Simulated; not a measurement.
# Ce2Sb2, PBE +U: a self-consistent calculation at fixed positions

Program: an electronic-structure code (development build), plane waves with its own PAW datasets. The cell is a known structure type with other elements put in, at an estimated volume. It was generated, and needn't be a real material.

## Input

Lengths are in Å, energies in eV and positions fractional. Keys for the starting density, mixing and convergence are left out.

```yaml
crystal:
  lattice:
    - [6.40353338, 3.20176669, 3.20176669]
    - [3.20176669, 6.40353338, 3.20176669]
    - [3.20176669, 3.20176669, 6.40353338]
  atoms:
    - { symbol: Ce, position: [0.0, 0.0, 0.0], spin: 1.0 }
    - { symbol: Ce, position: [0.5, 0.5, 0.5], spin: -1.0 }
    - { symbol: Sb, position: [0.25, 0.25, 0.25] }
    - { symbol: Sb, position: [0.75, 0.75, 0.75] }
kpoints:
  mp_grid: { grid: [5, 5, 5], shift: [0.5, 0.5, 0.5] }
magnetization:
  spin_polarized: true
scf:
  occupations: { method: fermi_dirac }
hamiltonian:
  pseudopotentials: { kind: paw }
  xc: pbe
  hubbard:
    projectors: all-electron-ortho-atomic
    sites: [{ species: Ce, l: f, u_eff: 4.25 }]
basis:
  ecutwfc: 420
```

## Result

- Free energy: -26123.5781 eV per cell, -6530.8945 eV per atom (its zero depends on the PAW datasets)
- Energy extrapolated to zero smearing: -26123.5649 eV per cell
- Valence electrons: 54
- k-points at the start of the run: 63 (the crystal's symmetry wasn't imposed)
- Spin: collinear
- Total spin moment of the cell: about 0.0 μB

Electrons near each atom are the smooth valence density's integral over a sphere (radii in Å: Ce 1.40, Sb 1.40). The spheres may overlap, only waves up to 11 Å⁻¹ are summed, and the values aren't ionic charges. The spin moments are the program's own, from other spheres that don't overlap.

| Atom | Electrons | Spin moment, μB |
|---|---|---|
| Ce 1 | 9.28 | 1.00 |
| Ce 2 | 9.28 | -1.00 |
| Sb 3 | 13.28 | 0.00 |
| Sb 4 | 13.28 | 0.00 |

Long-wave Fourier components of the smooth valence density, as its integral over the cell times exp(-iG·r), in electrons:

| h k l | d, Å | Re | Im |
|---|---|---|---|
| 0 1 1 | 3.697 | -8.64 | 0.00 |
| 1 0 1 | 3.697 | -8.64 | 0.00 |
| 1 1 0 | 3.697 | -8.64 | 0.00 |
| 2 2 2 | 3.697 | -8.64 | 0.00 |
| 1 1 2 | 3.202 | 28.8 | 0.00 |
| 1 2 1 | 3.202 | 28.8 | 0.00 |
| 2 1 1 | 3.202 | 28.8 | 0.00 |
| 0 1 -1 | 2.264 | 18.3 | 0.00 |
| 1 0 -1 | 2.264 | 18.3 | 0.00 |
| 1 -1 0 | 2.264 | 18.3 | 0.00 |
| 2 3 3 | 2.264 | 18.4 | 0.00 |
| 3 2 3 | 2.264 | 18.4 | 0.00 |
| 3 3 2 | 2.264 | 18.4 | 0.00 |
| 0 0 2 | 1.931 | -8.35 | 0.00 |

This state isn't known to be the ground state. An open f shell has many self-consistent states, and a run often ends in a higher one.
